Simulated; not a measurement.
# Sr4V2Mo2O12, PBE +U: a self-consistent calculation at fixed positions

Program: an electronic-structure code (development build), plane waves with its own PAW datasets. The cell is a known structure type with other elements put in, at an estimated volume. It was generated, and needn't be a real material.

## Input

Lengths are in Å, energies in eV and positions fractional. Keys for the starting density, mixing and convergence are left out.

```yaml
crystal:
  lattice:
    - [5.64634607, 5.64634607, 0.0]
    - [-5.64634607, 5.64634607, 0.0]
    - [2.82317354, 2.82317354, -4.03574682]
  atoms:
    - { symbol: Sr, position: [0.0, 0.75, 0.5] }
    - { symbol: Sr, position: [0.5, 0.25, 0.5] }
    - { symbol: Sr, position: [0.0, 0.25, 0.5] }
    - { symbol: Sr, position: [0.5, 0.75, 0.5] }
    - { symbol: V, position: [0.0, 0.0, 0.0], spin: 2.0 }
    - { symbol: V, position: [0.5, 0.5, 0.0], spin: -2.0 }
    - { symbol: Mo, position: [0.0, 0.5, 0.0], spin: 2.0 }
    - { symbol: Mo, position: [0.5, 0.0, 0.0], spin: -2.0 }
    - { symbol: O, position: [0.26114, 0.0, 0.47772] }
    - { symbol: O, position: [0.76114, 0.5, 0.47772] }
    - { symbol: O, position: [0.23886, 0.5, 0.52228] }
    - { symbol: O, position: [0.73886, 0.0, 0.52228] }
    - { symbol: O, position: [0.259455, 0.033875, 0.0] }
    - { symbol: O, position: [0.759455, 0.533875, 0.0] }
    - { symbol: O, position: [0.466125, 0.759455, 0.0] }
    - { symbol: O, position: [0.966125, 0.259455, 0.0] }
    - { symbol: O, position: [0.240545, 0.466125, 0.0] }
    - { symbol: O, position: [0.740545, 0.966125, 0.0] }
    - { symbol: O, position: [0.033875, 0.740545, 0.0] }
    - { symbol: O, position: [0.533875, 0.240545, 0.0] }
kpoints:
  mp_grid: { grid: [3, 3, 5], shift: [0.0, 0.5, 0.0] }
magnetization:
  spin_polarized: true
scf:
  occupations: { method: fermi_dirac, width: 0.0176 }
hamiltonian:
  pseudopotentials: { kind: paw }
  xc: pbe
  hubbard:
    projectors: all-electron-ortho-atomic
    sites: [{ species: V, l: d, u_eff: 6.42 }]
basis:
  ecutwfc: 420
```

## Result

- Free energy: -36737.3477 eV per cell, -1836.8674 eV per atom (its zero depends on the PAW datasets)
- Energy extrapolated to zero smearing: -36737.3477 eV per cell
- Valence electrons: 166
- k-points at the start of the run: 23
- Spin: collinear
- Total spin moment of the cell: about 0.0 μB

Electrons near each atom are the smooth valence density's integral over a sphere (radii in Å: Sr 1.40, V 1.40, Mo 1.40, O 0.95). The spheres may overlap, only waves up to 11 Å⁻¹ are summed, and the values aren't ionic charges. The spin moments are the program's own, from other spheres that don't overlap.

| Atom | Electrons | Spin moment, μB |
|---|---|---|
| Sr 1 | 8.03 | 0.00 |
| Sr 2 | 8.03 | 0.00 |
| Sr 3 | 8.03 | 0.00 |
| Sr 4 | 8.03 | 0.00 |
| V 5 | 12.41 | 2.13 |
| V 6 | 12.41 | -2.13 |
| Mo 7 | 13.65 | -0.03 |
| Mo 8 | 13.65 | 0.03 |
| O 9 | 5.73 | -0.02 |
| O 10 | 5.73 | 0.02 |
| O 11 | 5.73 | 0.02 |
| O 12 | 5.73 | -0.02 |
| O 13 | 5.73 | -0.02 |
| O 14 | 5.73 | 0.02 |
| O 15 | 5.73 | 0.03 |
| O 16 | 5.73 | -0.03 |
| O 17 | 5.73 | 0.02 |
| O 18 | 5.73 | -0.02 |
| O 19 | 5.73 | -0.03 |
| O 20 | 5.73 | 0.03 |

Long-wave Fourier components of the smooth valence density, as its integral over the cell times exp(-iG·r), in electrons:

| h k l | d, Å | Re | Im |
|---|---|---|---|
| 1 1 1 | 4.627 | -3.82 | 0.00 |
| 1 1 0 | 4.627 | -3.82 | 0.00 |
| 1 -1 0 | 4.627 | -3.82 | 0.00 |
| 1 -1 1 | 4.627 | -3.82 | 0.00 |
| 0 0 1 | 4.036 | 35.2 | 0.00 |
| 0 2 0 | 3.993 | 33.0 | 0.00 |
| 2 0 1 | 3.993 | 33.0 | 0.00 |
| 0 2 1 | 2.838 | 28.7 | 0.00 |
| 2 0 2 | 2.838 | 28.7 | 0.00 |
| 0 2 -1 | 2.838 | 28.7 | 0.00 |
| 2 0 0 | 2.838 | 28.7 | 0.00 |
| 2 2 1 | 2.823 | 33.2 | 0.00 |
| 2 -2 1 | 2.823 | 33.2 | 0.00 |
| 1 1 2 | 2.429 | 3.94 | 0.00 |

This state isn't known to be the ground state.
